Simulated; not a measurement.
# Lu4Si4Al2, a composed functional: a self-consistent calculation at fixed positions

Program: an electronic-structure code (development build), plane waves with its own PAW datasets. The cell is strained, with displaced atoms. It was generated, and needn't be a real material.

## Input

Lengths are in Å, energies in eV and positions fractional. Keys for the starting density, mixing and convergence are left out.

```yaml
crystal:
  lattice:
    - [-4.115099, 2.868214, 6.02185]
    - [4.338814, -2.80747, 2.135489]
    - [4.331066, 2.826324, 2.17847]
  atoms:
    - { symbol: Lu, position: [0.392083, 0.093658, 0.68858] }
    - { symbol: Lu, position: [0.890886, 0.614391, 0.708327] }
    - { symbol: Lu, position: [0.109216, 0.392468, 0.290955] }
    - { symbol: Lu, position: [0.60828, 0.875705, 0.300952] }
    - { symbol: Si, position: [0.265619, 0.965129, 0.258377] }
    - { symbol: Si, position: [0.763555, 0.47371, 0.259601] }
    - { symbol: Si, position: [0.253283, 0.519156, 0.693774] }
    - { symbol: Si, position: [0.734775, 0.036771, 0.714026] }
    - { symbol: Al, position: [0.005735, 0.007745, 0.987691] }
    - { symbol: Al, position: [0.502583, 0.50049, 0.984225] }
kpoints:
  mp_grid: { grid: [3, 4, 4], shift: [0.0, 0.5, 0.5] }
magnetization:
  spin_polarized: false
scf:
  occupations: { method: methfessel_paxton, width: 0.0324 }
  lower_state_search: "off"
hamiltonian:
  pseudopotentials: { kind: paw }
  xc: { exchange: r2scan, correlation: pbesol }
basis:
  ecutwfc: 500
```

## Result

- Free energy: -62678.7002 eV per cell, -6267.8700 eV per atom (its zero depends on the PAW datasets)
- Energy extrapolated to zero smearing: -62678.7000 eV per cell
- Valence electrons: 122
- k-points at the start of the run: 24
- Spin: not polarised

Electrons near each atom are the smooth valence density's integral over a sphere (radii in Å: Lu 1.40, Si 1.40, Al 1.40). The spheres may overlap, only waves up to 11 Å⁻¹ are summed, and the values aren't ionic charges.

| Atom | Electrons |
|---|---|
| Lu 1 | 22.90 |
| Lu 2 | 22.87 |
| Lu 3 | 22.87 |
| Lu 4 | 22.90 |
| Si 5 | 3.54 |
| Si 6 | 3.56 |
| Si 7 | 3.57 |
| Si 8 | 3.54 |
| Al 9 | 2.16 |
| Al 10 | 2.18 |

Long-wave Fourier components of the smooth valence density, as its integral over the cell times exp(-iG·r), in electrons:

| h k l | d, Å | Re | Im |
|---|---|---|---|
| 1 0 0 | 7.203 | -0.63 | -0.03 |
| 0 1 1 | 4.795 | -3.50 | 2.11 |
| 1 -1 0 | 4.711 | -15.6 | 0.73 |
| 0 0 1 | 4.697 | -23.8 | -0.42 |
| 1 0 1 | 4.535 | 1.97 | 1.04 |
| 0 1 0 | 4.481 | 0.13 | 3.57 |
| 1 -1 -1 | 4.274 | -59.5 | 2.17 |
| 1 1 1 | 3.759 | 17.2 | 0.82 |
| 2 0 0 | 3.602 | 10.6 | 0.25 |
| 2 -1 0 | 3.561 | 1.15 | 1.63 |
| 1 0 -1 | 3.522 | 3.60 | 0.76 |
| 2 0 1 | 3.325 | -68.9 | -0.97 |
| 1 1 0 | 3.277 | -69.8 | -2.76 |
| 2 -1 -1 | 3.093 | -0.21 | -5.14 |

This state isn't known to be the ground state.
